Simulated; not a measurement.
# NCBOHF, a composed functional: a self-consistent calculation at fixed positions

Program: an electronic-structure code (development build), plane waves with its own PAW datasets. The system is an isolated atom, molecule or cluster in a periodic box.

## Input

Lengths are in Å, energies in eV and positions fractional. Keys for the starting density, mixing and convergence are left out.

```yaml
crystal:
  lattice:
    - [15.655972, 0.0, 0.0]
    - [0.0, 13.68852, 0.0]
    - [0.0, 0.0, 14.329771]
  atoms:
    - { symbol: "N", position: [0.381094265, 0.465074189, 0.462133913] }
    - { symbol: C, position: [0.446996568, 0.491546755, 0.483878715] }
    - { symbol: B, position: [0.544486354, 0.527979917, 0.5152453] }
    - { symbol: O, position: [0.618905735, 0.518679529, 0.448812058] }
    - { symbol: H, position: [0.556547803, 0.564131032, 0.583635971] }
    - { symbol: F, position: [0.611876937, 0.435868968, 0.416364029] }
kpoints:
  mp_grid: { grid: [1, 1, 1], shift: [0.0, 0.0, 0.0] }
magnetization:
  spin_polarized: false
scf:
  occupations: { method: fixed }
  lower_state_search: "off"
hamiltonian:
  pseudopotentials: { kind: paw }
  xc: { exchange: { b88: 0.41, slater: 0.59 }, correlation: lyp }
basis:
  ecutwfc: 420
```

## Result

- Free energy: -2129.0276 eV per cell, -354.8379 eV per atom (its zero depends on the PAW datasets)
- Valence electrons: 26
- k-points at the start of the run: 1
- Spin: not polarised

Electrons near each atom are the smooth valence density's integral over a sphere (radii in Å: N 1.02, C 1.06, B 1.15, O 0.95, H 0.66, F 0.96). The spheres may overlap, only waves up to 11 Å⁻¹ are summed, and the values aren't ionic charges.

| Atom | Electrons |
|---|---|
| N 1 | 5.24 |
| C 2 | 4.77 |
| B 3 | 3.42 |
| O 4 | 6.13 |
| H 5 | 0.84 |
| F 6 | 7.06 |

Long-wave Fourier components of the smooth valence density, as its integral over the cell times exp(-iG·r), in electrons:

| h k l | d, Å | Re | Im |
|---|---|---|---|
| 1 0 0 | 15.656 | -20.5 | 4.87 |
| 0 0 1 | 14.330 | -23.9 | -6.23 |
| 0 1 0 | 13.688 | -24.6 | -2.47 |
| 1 0 1 | 10.570 | 21.2 | 0.46 |
| 1 0 -1 | 10.570 | 16.6 | -8.60 |
| 1 1 0 | 10.305 | 19.6 | -2.75 |
| 1 -1 0 | 10.305 | 19.3 | -6.21 |
| 0 1 1 | 9.898 | 21.0 | 7.98 |
| 0 1 -1 | 9.898 | 24.3 | -3.71 |
| 1 1 1 | 8.366 | -18.8 | -2.60 |
| 1 1 -1 | 8.366 | -17.1 | 7.11 |
| 1 -1 1 | 8.366 | -21.3 | 1.59 |
| 1 -1 -1 | 8.366 | -14.5 | 8.88 |
| 2 0 0 | 7.828 | 7.42 | -7.16 |

This state isn't known to be the ground state.
